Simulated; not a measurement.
# Sb2Ba4O, r2SCAN: a self-consistent calculation at fixed positions

Program: an electronic-structure code (development build), plane waves with its own PAW datasets. The cell is a crystal's, with a point defect. It was generated, and needn't be a real material. It carries a charge of -1 e.

## Input

Lengths are in Å, energies in eV and positions fractional. Keys for the starting density, mixing and convergence are left out.

```yaml
crystal:
  lattice:
    - [0.05973, 5.094658, -0.115447]
    - [5.216994, 0.05973, -0.106604]
    - [2.825336, 2.779677, -9.119083]
  atoms:
    - { symbol: Sb, position: [0.317959, 0.259688, 0.33115] }
    - { symbol: Ba, position: [0.672396, 0.677492, 0.666272] }
    - { symbol: O, position: [0.487145, 0.546377, 0.025322] }
    - { symbol: Ba, position: [0.1356, 0.125364, 0.743993] }
    - { symbol: Sb, position: [0.899731, 0.851885, 0.252093] }
    - { symbol: Ba, position: [0.481847, 0.978696, 0.03759] }
    - { symbol: Ba, position: [0.991216, 0.501435, 0.978781] }
kpoints:
  mp_grid: { grid: [4, 4, 2], shift: [0.5, 0.5, 0.5] }
magnetization:
  spin_polarized: false
scf:
  occupations: { method: fermi_dirac }
  lower_state_search: "off"
hamiltonian:
  pseudopotentials: { kind: paw }
  xc: r2scan
total_charge: -1
basis:
  ecutwfc: 500
```

## Result

- Free energy: -37415.8123 eV per cell, -5345.1160 eV per atom (its zero depends on the PAW datasets)
- Energy extrapolated to zero smearing: -37415.7055 eV per cell
- Valence electrons: 77
- k-points at the start of the run: 16
- Spin: not polarised

Electrons near each atom are the smooth valence density's integral over a sphere (radii in Å: Sb 1.40, Ba 1.40, O 0.95). The spheres may overlap, only waves up to 11 Å⁻¹ are summed, and the values aren't ionic charges.

| Atom | Electrons |
|---|---|
| Sb 1 | 12.94 |
| Ba 2 | 7.44 |
| O 3 | 5.66 |
| Ba 4 | 7.56 |
| Sb 5 | 13.13 |
| Ba 6 | 7.61 |
| Ba 7 | 7.54 |

Long-wave Fourier components of the smooth valence density, as the integral over the cell of the density times exp(-iG·r), in electrons:

| h k l | d, Å | Re | Im |
|---|---|---|---|
| 0 0 1 | 8.996 | 11.1 | -12.0 |
| 0 1 1 | 5.062 | -4.69 | -0.51 |
| 1 0 1 | 4.956 | -4.52 | 1.33 |
| 0 1 0 | 4.954 | 2.92 | 1.36 |
| 1 0 0 | 4.842 | 0.44 | -3.87 |
| 0 0 2 | 4.498 | -10.4 | 1.78 |
| 0 1 2 | 4.015 | -0.24 | -0.57 |
| 1 0 2 | 3.969 | -1.92 | 3.16 |
| 0 1 -1 | 3.858 | -3.24 | 10.4 |
| 1 0 -1 | 3.798 | 0.39 | 2.86 |
| 1 1 1 | 3.682 | 23.6 | 2.08 |
| 1 -1 0 | 3.603 | 23.7 | -5.21 |
| 1 1 2 | 3.482 | -5.60 | -14.7 |
| 1 -1 1 | 3.349 | -15.6 | -6.78 |

This state isn't known to be the ground state.
